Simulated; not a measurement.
# Zn2CaP2, r2SCAN: a self-consistent calculation at fixed positions

Program: an electronic-structure code (development build), plane waves with its own PAW datasets. The cell is a known structure type with other elements put in, at an estimated volume. It was generated, and needn't be a real material.

## Input

Lengths are in Å, energies in eV and positions fractional. Keys for the starting density, mixing and convergence are left out.

```yaml
crystal:
  lattice:
    - [2.012589, 3.485906, 0.0]
    - [-2.012589, 3.485906, 0.0]
    - [0.0, 0.0, 6.617027]
  atoms:
    - { symbol: Zn, position: [0.3333, 0.3334, 0.6369] }
    - { symbol: Zn, position: [0.6667, 0.6666, 0.3631] }
    - { symbol: Ca, position: [0.0, 0.0, 0.0] }
    - { symbol: P, position: [0.3333, 0.3334, 0.2405] }
    - { symbol: P, position: [0.6667, 0.6666, 0.7595] }
kpoints:
  mp_grid: { grid: [5, 5, 3], shift: [0.0, 0.0, 0.5] }
magnetization:
  spin_polarized: false
scf:
  occupations: { method: fermi_dirac }
  lower_state_search: "off"
hamiltonian:
  pseudopotentials: { kind: paw }
  xc: r2scan
basis:
  ecutwfc: 500
```

## Result

- Free energy: -9995.3234 eV per cell, -1999.0647 eV per atom (its zero depends on the PAW datasets)
- Energy extrapolated to zero smearing: -9995.3234 eV per cell
- Valence electrons: 44
- k-points at the start of the run: 24
- Spin: not polarised

Electrons near each atom are the smooth valence density's integral over a sphere (radii in Å: Zn 1.40, Ca 1.40, P 1.39). The spheres may overlap, only waves up to 11 Å⁻¹ are summed, and the values aren't ionic charges.

| Atom | Electrons |
|---|---|
| Zn 1 | 11.28 |
| Zn 2 | 11.28 |
| Ca 3 | 8.55 |
| P 4 | 4.68 |
| P 5 | 4.68 |

Long-wave Fourier components of the smooth valence density, as its integral over the cell times exp(-iG·r), in electrons:

| h k l | d, Å | Re | Im |
|---|---|---|---|
| 0 0 1 | 6.617 | -5.23 | 0.00 |
| 0 1 0 | 3.486 | -5.24 | 0.00 |
| 1 0 0 | 3.486 | -5.23 | 0.00 |
| 1 1 0 | 3.486 | -5.23 | 0.00 |
| 0 0 2 | 3.308 | -1.01 | 0.00 |
| 0 1 1 | 3.084 | 19.0 | 0.00 |
| 0 1 -1 | 3.084 | 3.32 | 0.00 |
| 1 0 1 | 3.084 | 19.0 | 0.00 |
| 1 0 -1 | 3.084 | 3.31 | 0.00 |
| 1 1 1 | 3.084 | 3.31 | 0.00 |
| 1 1 -1 | 3.084 | 19.0 | 0.00 |
| 0 1 2 | 2.400 | -6.23 | 0.00 |
| 0 1 -2 | 2.400 | 19.4 | 0.00 |
| 1 0 2 | 2.400 | -6.24 | 0.00 |

This state isn't known to be the ground state.
